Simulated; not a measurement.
# Cr4V2Bi4, PBE: a self-consistent calculation at fixed positions

Program: an electronic-structure code (development build), plane waves with its own PAW datasets. The cell is a known structure type with other elements put in, then strained and with its atoms displaced. It was generated, and needn't be a real material.

## Input

Lengths are in Å, energies in eV and positions fractional. Keys for the starting density, mixing and convergence are left out.

```yaml
crystal:
  lattice:
    - [3.515118, 0.03581, -0.0359]
    - [1.699315, -5.807502, 0.067616]
    - [0.08804, 0.129013, -9.089885]
  atoms:
    - { symbol: Cr, position: [0.176652, 0.69927, 0.938404] }
    - { symbol: Cr, position: [0.845589, 0.274311, 0.46242] }
    - { symbol: Cr, position: [0.835215, 0.273944, 0.105411] }
    - { symbol: Cr, position: [0.16962, 0.74043, 0.558557] }
    - { symbol: V, position: [0.424578, 0.145042, 0.74341] }
    - { symbol: V, position: [0.528223, 0.87339, 0.265391] }
    - { symbol: Bi, position: [0.739926, 0.529696, 0.746846] }
    - { symbol: Bi, position: [0.219056, 0.489884, 0.230083] }
    - { symbol: Bi, position: [0.553118, 0.018871, 0.991644] }
    - { symbol: Bi, position: [0.539119, 0.987031, 0.512737] }
kpoints:
  mp_grid: { grid: [5, 3, 2], shift: [0.0, 0.5, 0.0] }
magnetization:
  spin_polarized: false
scf:
  occupations: { method: fermi_dirac }
  lower_state_search: "off"
hamiltonian:
  pseudopotentials: { kind: paw }
  xc: pbe
basis:
  ecutwfc: 420
```

## Result

- Free energy: -68904.1854 eV per cell, -6890.4185 eV per atom (its zero depends on the PAW datasets)
- Energy extrapolated to zero smearing: -68903.8201 eV per cell
- Valence electrons: 142
- k-points at the start of the run: 16
- Spin: not polarised

Electrons near each atom are the smooth valence density's integral over a sphere (radii in Å: Cr 1.40, V 1.40, Bi 1.40). The spheres may overlap, only waves up to 11 Å⁻¹ are summed, and the values aren't ionic charges.

| Atom | Electrons |
|---|---|
| Cr 1 | 13.37 |
| Cr 2 | 13.36 |
| Cr 3 | 13.83 |
| Cr 4 | 13.73 |
| V 5 | 12.46 |
| V 6 | 12.18 |
| Bi 7 | 13.10 |
| Bi 8 | 13.18 |
| Bi 9 | 13.47 |
| Bi 10 | 13.91 |

Long-wave Fourier components of the smooth valence density, as its integral over the cell times exp(-iG·r), in electrons:

| h k l | d, Å | Re | Im |
|---|---|---|---|
| 0 0 1 | 9.086 | -2.77 | 0.49 |
| 0 1 0 | 5.823 | 6.72 | -0.20 |
| 0 1 -1 | 4.967 | 0.48 | -1.87 |
| 0 1 1 | 4.840 | -9.84 | -0.75 |
| 0 0 2 | 4.543 | 9.37 | -8.29 |
| 0 1 -2 | 3.632 | 27.3 | 0.59 |
| 0 1 2 | 3.533 | 12.6 | 4.33 |
| 1 0 0 | 3.383 | -12.6 | 1.86 |
| 1 1 0 | 3.346 | -4.48 | 2.90 |
| 1 0 1 | 3.199 | 1.87 | -5.21 |
| 1 1 1 | 3.150 | -3.26 | 5.28 |
| 1 0 -1 | 3.143 | -2.46 | 1.73 |
| 1 1 -1 | 3.129 | 1.79 | 8.33 |
| 0 0 3 | 3.029 | -10.5 | 4.70 |

This state isn't known to be the ground state.
